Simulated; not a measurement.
# Ir12Hf4B15, a composed functional: a self-consistent calculation at fixed positions

Program: an electronic-structure code (development build), plane waves with its own PAW datasets. The cell is a crystal's, with a point defect. It was generated, and needn't be a real material.

## Input

Lengths are in Å, energies in eV and positions fractional. Keys for the starting density, mixing and convergence are left out.

```yaml
crystal:
  lattice:
    - [7.366255, -0.120482, -0.124137]
    - [-3.844817, 6.688767, 3.47778]
    - [-0.114697, -0.054359, 6.933325]
  atoms:
    - { symbol: Ir, position: [0.074846, 0.323143, 0.447598] }
    - { symbol: Ir, position: [0.07947, 0.327812, 0.974224] }
    - { symbol: Ir, position: [0.719103, 0.074367, 0.325978] }
    - { symbol: Ir, position: [0.741213, 0.092318, 0.835383] }
    - { symbol: Ir, position: [0.698367, 0.747523, 0.247132] }
    - { symbol: Ir, position: [0.670572, 0.766104, 0.785497] }
    - { symbol: Ir, position: [0.892155, 0.670383, 0.007939] }
    - { symbol: Ir, position: [0.907207, 0.640739, 0.541729] }
    - { symbol: Ir, position: [0.262724, 0.941251, 0.17516] }
    - { symbol: Ir, position: [0.24838, 0.888201, 0.680605] }
    - { symbol: Ir, position: [0.352677, 0.25753, 0.269493] }
    - { symbol: Ir, position: [0.342326, 0.284839, 0.717414] }
    - { symbol: Hf, position: [0.34693, 0.704918, 0.014308] }
    - { symbol: Hf, position: [0.308457, 0.668271, 0.557675] }
    - { symbol: Hf, position: [0.667383, 0.328338, 0.460124] }
    - { symbol: Hf, position: [0.664217, 0.309319, 0.984496] }
    - { symbol: B, position: [0.030462, 0.069591, 0.979964] }
    - { symbol: B, position: [0.03416, 0.026431, 0.234246] }
    - { symbol: B, position: [0.97232, 0.950919, 0.788119] }
    - { symbol: B, position: [0.385268, 0.409214, 0.391105] }
    - { symbol: B, position: [0.390136, 0.423754, 0.930228] }
    - { symbol: B, position: [0.956546, 0.410655, 0.172269] }
    - { symbol: B, position: [0.975114, 0.388811, 0.633225] }
    - { symbol: B, position: [0.554753, 0.944134, 0.159158] }
    - { symbol: B, position: [0.599378, 0.978062, 0.635853] }
    - { symbol: B, position: [0.619329, 0.539899, 0.061885] }
    - { symbol: B, position: [0.602274, 0.567062, 0.592494] }
    - { symbol: B, position: [0.043688, 0.630232, 0.304841] }
    - { symbol: B, position: [0.028862, 0.571716, 0.833329] }
    - { symbol: B, position: [0.419791, 0.019873, 0.354953] }
    - { symbol: B, position: [0.409104, 0.040787, 0.848952] }
kpoints:
  mp_grid: { grid: [3, 3, 3], shift: [0.0, 0.0, 0.5] }
magnetization:
  spin_polarized: false
scf:
  occupations: { method: fermi_dirac }
  lower_state_search: "off"
hamiltonian:
  pseudopotentials: { kind: paw }
  xc: { exchange: { rpw86: 0.66, pbe: 0.34 }, correlation: pbesol }
basis:
  ecutwfc: 420
```

## Result

- Free energy: -209516.5231 eV per cell, -6758.5975 eV per atom (its zero depends on the PAW datasets)
- Energy extrapolated to zero smearing: -209516.4117 eV per cell
- Valence electrons: 353
- k-points at the start of the run: 14
- Spin: not polarised

Electrons near each atom are the smooth valence density's integral over a sphere (radii in Å: Ir 1.40, Hf 1.40, B 1.15). The spheres may overlap, only waves up to 11 Å⁻¹ are summed, and the values aren't ionic charges.

| Atom | Electrons |
|---|---|
| Ir 1 | 16.60 |
| Ir 2 | 16.71 |
| Ir 3 | 16.75 |
| Ir 4 | 16.64 |
| Ir 5 | 16.22 |
| Ir 6 | 16.88 |
| Ir 7 | 17.07 |
| Ir 8 | 16.61 |
| Ir 9 | 16.82 |
| Ir 10 | 16.63 |
| Ir 11 | 16.97 |
| Ir 12 | 16.57 |
| Hf 13 | 24.35 |
| Hf 14 | 24.35 |
| Hf 15 | 24.40 |
| Hf 16 | 24.47 |
| B 17 | 3.35 |
| B 18 | 3.03 |
| B 19 | 3.14 |
| B 20 | 4.10 |
| B 21 | 3.34 |
| B 22 | 3.27 |
| B 23 | 3.57 |
| B 24 | 3.54 |
| B 25 | 3.67 |
| B 26 | 4.27 |
| B 27 | 3.27 |
| B 28 | 3.22 |
| B 29 | 3.43 |
| B 30 | 4.07 |
| B 31 | 3.30 |

Long-wave Fourier components of the smooth valence density, as its integral over the cell times exp(-iG·r), in electrons:

| h k l | d, Å | Re | Im |
|---|---|---|---|
| 0 1 0 | 6.652 | -19.7 | -2.46 |
| 1 -1 0 | 6.531 | -35.9 | -4.28 |
| 1 0 0 | 6.354 | -28.0 | 4.77 |
| 0 0 1 | 6.188 | 6.38 | 2.07 |
| 0 1 1 | 6.105 | -3.63 | 1.60 |
| 1 -1 -1 | 5.133 | 14.6 | 9.40 |
| 1 0 1 | 4.963 | 4.79 | 10.8 |
| 1 -2 -1 | 4.085 | 9.35 | -12.0 |
| 1 -1 1 | 4.043 | -6.40 | 0.03 |
| 1 0 -1 | 4.043 | -8.29 | 5.77 |
| 1 1 1 | 3.915 | -3.53 | -1.83 |
| 1 -2 0 | 3.854 | 8.94 | 8.34 |
| 0 1 -1 | 3.763 | 23.2 | 11.9 |
| 1 1 0 | 3.745 | 12.4 | 2.61 |

This state isn't known to be the ground state.
